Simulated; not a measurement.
# Te4Au2I2, PBE: a self-consistent calculation at fixed positions

Program: an electronic-structure code (development build), plane waves with its own PAW datasets. The cell is a slab in vacuum. It was generated, and needn't be a real material.

## Input

Lengths are in Å, energies in eV and positions fractional. Keys for the starting density, mixing and convergence are left out.

```yaml
crystal:
  lattice:
    - [12.528605, 0.0, 0.0]
    - [-0.098784, -4.105872, 0.0]
    - [0.0, 0.0, 22.4156406]
  atoms:
    - { symbol: Te, position: [0.069971, 0.504855, 0.59957] }
    - { symbol: Te, position: [0.383672, 0.448395, 0.58240421] }
    - { symbol: Te, position: [0.902585, 0.446062, 0.52260947] }
    - { symbol: Te, position: [0.560898, 0.418251, 0.50848426] }
    - { symbol: Au, position: [0.994534, 0.972075, 0.44764508] }
    - { symbol: Au, position: [0.494538, 0.000558, 0.44058248] }
    - { symbol: I, position: [0.239613, 0.01709, 0.48780379] }
    - { symbol: I, position: [0.764131, 0.017483, 0.40043001] }
kpoints:
  mp_grid: { grid: [2, 5, 1], shift: [0.0, 0.0, 0.0] }
magnetization:
  spin_polarized: false
scf:
  occupations: { method: fermi_dirac }
hamiltonian:
  pseudopotentials: { kind: paw }
  xc: pbe
basis:
  ecutwfc: 420
```

## Result

- Free energy: -69240.7688 eV per cell, -8655.0961 eV per atom (its zero depends on the PAW datasets)
- Energy extrapolated to zero smearing: -69240.6119 eV per cell
- Valence electrons: 136
- k-points at the start of the run: 6
- Spin: not polarised

Electrons near each atom are the smooth valence density's integral over a sphere (radii in Å: Te 1.40, Au 1.40, I 1.40). The spheres may overlap, only waves up to 11 Å⁻¹ are summed, and the values aren't ionic charges.

| Atom | Electrons |
|---|---|
| Te 1 | 13.94 |
| Te 2 | 13.92 |
| Te 3 | 13.93 |
| Te 4 | 14.08 |
| Au 5 | 17.61 |
| Au 6 | 17.78 |
| I 7 | 14.95 |
| I 8 | 14.99 |

Long-wave Fourier components of the smooth valence density, as its integral over the cell times exp(-iG·r), in electrons:

| h k l | d, Å | Re | Im |
|---|---|---|---|
| 0 0 1 | 22.416 | -124 | -3.95 |
| 1 0 0 | 12.525 | 3.39 | -2.21 |
| 0 0 2 | 11.208 | 91.4 | 8.05 |
| 1 0 1 | 10.934 | 13.4 | 6.08 |
| 1 0 -1 | 10.934 | -17.6 | -0.50 |
| 1 0 2 | 8.352 | -24.9 | -8.92 |
| 1 0 -2 | 8.352 | 23.0 | 0.77 |
| 0 0 3 | 7.472 | -50.8 | -12.1 |
| 1 0 3 | 6.417 | 25.5 | 9.00 |
| 1 0 -3 | 6.417 | -17.7 | 1.14 |
| 2 0 0 | 6.263 | 29.2 | 9.52 |
| 2 0 1 | 6.032 | -27.5 | -3.51 |
| 2 0 -1 | 6.032 | -28.0 | -14.2 |
| 0 0 4 | 5.604 | 14.8 | 15.3 |

This state isn't known to be the ground state.
